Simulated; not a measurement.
# Yb2B2O6, a composed functional: a self-consistent calculation at fixed positions

Program: an electronic-structure code (development build), plane waves with its own PAW datasets. The cell matches entry 7209473 of the Crystallography Open Database, at 1.030 times its volume per atom.

## Input

Lengths are in Å, energies in eV and positions fractional. Keys for the starting density, mixing and convergence are left out.

```yaml
crystal:
  lattice:
    - [2.485146, 4.304397, 0.0]
    - [-2.485146, 4.304397, 0.0]
    - [0.0, -2.869598, 5.48944]
  atoms:
    - { symbol: Yb, position: [0.0, 0.0, 0.0], spin: 1.0 }
    - { symbol: Yb, position: [0.5, 0.5, 0.5], spin: 1.0 }
    - { symbol: B, position: [0.25, 0.25, 0.75] }
    - { symbol: B, position: [0.75, 0.75, 0.25] }
    - { symbol: O, position: [0.5301, 0.25, 0.75] }
    - { symbol: O, position: [0.9699, 0.5301, 0.75] }
    - { symbol: O, position: [0.25, 0.9699, 0.75] }
    - { symbol: O, position: [0.4699, 0.75, 0.25] }
    - { symbol: O, position: [0.0301, 0.4699, 0.25] }
    - { symbol: O, position: [0.75, 0.0301, 0.25] }
kpoints:
  mp_grid: { grid: [4, 4, 4], shift: [0.0, 0.0, 0.5] }
magnetization:
  spin_polarized: true
scf:
  occupations: { method: fermi_dirac, width: 0.1334 }
hamiltonian:
  pseudopotentials: { kind: paw }
  xc: { exchange: r2scan, correlation: pbe }
basis:
  ecutwfc: 500
```

## Result

- Free energy: -31347.9594 eV per cell, -3134.7959 eV per atom (its zero depends on the PAW datasets)
- Energy extrapolated to zero smearing: -31347.9349 eV per cell
- Valence electrons: 90
- k-points at the start of the run: 32 (the crystal's symmetry wasn't imposed)
- Spin: collinear
- Total spin moment of the cell: about 2.0 μB

Electrons near each atom are the smooth valence density's integral over a sphere (radii in Å: Yb 1.40, B 1.15, O 0.95). The spheres may overlap, only waves up to 11 Å⁻¹ are summed, and the values aren't ionic charges. The spin moments are the program's own, from other spheres that don't overlap.

| Atom | Electrons | Spin moment, μB |
|---|---|---|
| Yb 1 | 21.93 | 0.94 |
| Yb 2 | 21.93 | 0.94 |
| B 3 | 5.12 | 0.00 |
| B 4 | 5.12 | 0.00 |
| O 5 | 5.93 | 0.01 |
| O 6 | 5.93 | 0.01 |
| O 7 | 5.93 | 0.01 |
| O 8 | 5.93 | 0.01 |
| O 9 | 5.93 | 0.01 |
| O 10 | 5.93 | 0.01 |

Long-wave Fourier components of the smooth valence density, as its integral over the cell times exp(-iG·r), in electrons:

| h k l | d, Å | Re | Im |
|---|---|---|---|
| 0 1 -1 | 3.815 | 27.1 | 0.00 |
| 1 0 -1 | 3.815 | 27.1 | 0.00 |
| 1 1 0 | 3.815 | 27.1 | 0.00 |
| 0 1 1 | 2.975 | 40.2 | 0.00 |
| 1 0 1 | 2.975 | 40.2 | 0.00 |
| 1 1 -2 | 2.975 | 40.2 | 0.00 |
| 0 0 2 | 2.745 | 2.90 | 0.00 |
| 1 -1 0 | 2.485 | 19.9 | 0.00 |
| 1 2 -1 | 2.485 | 19.9 | 0.00 |
| 2 1 -1 | 2.485 | 19.9 | 0.00 |
| 1 -1 1 | 2.264 | 16.8 | 0.00 |
| 1 -1 -1 | 2.264 | -16.9 | 0.00 |
| 1 2 0 | 2.264 | 16.9 | 0.00 |
| 1 2 -2 | 2.264 | -16.8 | 0.00 |

This state isn't known to be the ground state.
